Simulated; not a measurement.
# AuPbTb, PBE: a self-consistent calculation at fixed positions

Program: an electronic-structure code (development build), plane waves with its own PAW datasets. The cell is strained, with displaced atoms. It was generated, and needn't be a real material.

## Input

Lengths are in Å, energies in eV and positions fractional. Keys for the starting density, mixing and convergence are left out.

```yaml
crystal:
  lattice:
    - [-0.065427, 3.433574, 3.44192]
    - [3.33627, 0.014611, 3.361882]
    - [3.410014, 3.427281, -0.059134]
  atoms:
    - { symbol: Au, position: [0.210865, 0.249064, 0.263424] }
    - { symbol: Pb, position: [0.961984, 0.003428, 0.991002] }
    - { symbol: Tb, position: [0.516721, 0.52482, 0.506267] }
kpoints:
  mp_grid: { grid: [5, 5, 5], shift: [0.5, 0.5, 0.5] }
magnetization:
  spin_polarized: true
scf:
  occupations: { method: fermi_dirac }
hamiltonian:
  pseudopotentials: { kind: paw }
  xc: pbe
basis:
  ecutwfc: 420
```

## Result

- Free energy: -35001.2178 eV per cell, -11667.0726 eV per atom (its zero depends on the PAW datasets)
- Energy extrapolated to zero smearing: -35001.1140 eV per cell
- Valence electrons: 52
- k-points at the start of the run: 63
- Spin: collinear
- Total spin moment of the cell: about 5.9 μB

Electrons near each atom are the smooth valence density's integral over a sphere (radii in Å: Au 1.40, Pb 1.40, Tb 1.40). The spheres may overlap, only waves up to 11 Å⁻¹ are summed, and the values aren't ionic charges. The spin moments are the program's own, from other spheres that don't overlap.

| Atom | Electrons | Spin moment, μB |
|---|---|---|
| Au 1 | 17.98 | -0.01 |
| Pb 2 | 12.15 | -0.01 |
| Tb 3 | 16.78 | 5.78 |

Long-wave Fourier components of the smooth valence density, as its integral over the cell times exp(-iG·r), in electrons:

| h k l | d, Å | Re | Im |
|---|---|---|---|
| 1 0 0 | 4.007 | -0.91 | -10.2 |
| 0 0 1 | 3.997 | -5.46 | -13.2 |
| 1 1 1 | 3.906 | -6.37 | 20.6 |
| 0 1 0 | 3.884 | -3.96 | -12.2 |
| 1 1 0 | 3.429 | 7.93 | -4.70 |
| 1 0 1 | 3.423 | 7.79 | -1.43 |
| 0 1 1 | 3.404 | 7.90 | -1.14 |
| 1 0 -1 | 2.466 | 24.4 | 3.52 |
| 2 1 1 | 2.430 | 22.4 | 2.78 |
| 1 1 2 | 2.417 | 23.7 | -0.58 |
| 0 1 -1 | 2.415 | 24.3 | -0.70 |
| 1 -1 0 | 2.410 | 23.9 | 4.13 |
| 1 2 1 | 2.368 | 22.7 | -1.19 |
| 2 1 0 | 2.093 | -7.11 | 11.5 |

This state isn't known to be the ground state. An open f shell has many self-consistent states, and a run often ends in a higher one.
